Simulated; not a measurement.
# Y2V2O6, r2SCAN: a self-consistent calculation at fixed positions

Program: an electronic-structure code (development build), plane waves with its own PAW datasets. The cell is a known structure type with other elements put in, at an estimated volume. It was generated, and needn't be a real material.

## Input

Lengths are in Å, energies in eV and positions fractional. Keys for the starting density, mixing and convergence are left out.

```yaml
crystal:
  lattice:
    - [1.81289497, 3.14003765, 0.0]
    - [-3.62579991, 0.0, 0.0]
    - [0.0, 0.0, 11.34002048]
  atoms:
    - { symbol: "Y", position: [0.0, 0.0, 0.0] }
    - { symbol: "Y", position: [0.0, 0.0, 0.5] }
    - { symbol: V, position: [0.66667, 0.33334, 0.25] }
    - { symbol: V, position: [0.33333, 0.66667, 0.75] }
    - { symbol: O, position: [0.0, 0.0, 0.25] }
    - { symbol: O, position: [0.0, 0.0, 0.75] }
    - { symbol: O, position: [0.66667, 0.33334, 0.08707] }
    - { symbol: O, position: [0.33333, 0.66667, 0.58707] }
    - { symbol: O, position: [0.66667, 0.33334, 0.41293] }
    - { symbol: O, position: [0.33334, 0.66667, 0.91293] }
kpoints:
  mp_grid: { grid: [6, 6, 2], shift: [0.0, 0.0, 0.0] }
magnetization:
  spin_polarized: false
scf:
  occupations: { method: fermi_dirac }
  lower_state_search: "off"
hamiltonian:
  pseudopotentials: { kind: paw }
  xc: r2scan
basis:
  ecutwfc: 500
```

## Result

- Free energy: -16979.1978 eV per cell, -1697.9198 eV per atom (its zero depends on the PAW datasets)
- Energy extrapolated to zero smearing: -16979.0131 eV per cell
- Valence electrons: 84
- k-points at the start of the run: 14
- Spin: not polarised

Electrons near each atom are the smooth valence density's integral over a sphere (radii in Å: Y 1.40, V 1.40, O 0.95). The spheres may overlap, only waves up to 11 Å⁻¹ are summed, and the values aren't ionic charges.

| Atom | Electrons |
|---|---|
| Y 1 | 8.91 |
| Y 2 | 8.91 |
| V 3 | 12.84 |
| V 4 | 12.84 |
| O 5 | 5.66 |
| O 6 | 5.66 |
| O 7 | 5.82 |
| O 8 | 5.82 |
| O 9 | 5.82 |
| O 10 | 5.82 |

Long-wave Fourier components of the smooth valence density, as the integral over the cell of the density times exp(-iG·r), in electrons:

| h k l | d, Å | Re | Im |
|---|---|---|---|
| 0 0 2 | 5.670 | -6.15 | 0.00 |
| 0 1 0 | 3.140 | 2.42 | 0.00 |
| 1 0 0 | 3.140 | 2.42 | 0.00 |
| 1 -1 0 | 3.140 | 2.42 | 0.00 |
| 0 1 1 | 3.026 | -22.7 | 0.00 |
| 0 1 -1 | 3.026 | 22.7 | 0.00 |
| 1 0 1 | 3.026 | 22.7 | 0.00 |
| 1 0 -1 | 3.026 | -22.7 | 0.00 |
| 1 -1 1 | 3.026 | -22.7 | 0.00 |
| 1 -1 -1 | 3.026 | 22.7 | 0.00 |
| 0 0 4 | 2.835 | 24.3 | 0.00 |
| 0 1 2 | 2.747 | 4.73 | 0.00 |
| 0 1 -2 | 2.747 | 4.73 | 0.00 |
| 1 0 2 | 2.747 | 4.73 | 0.00 |

This state isn't known to be the ground state.
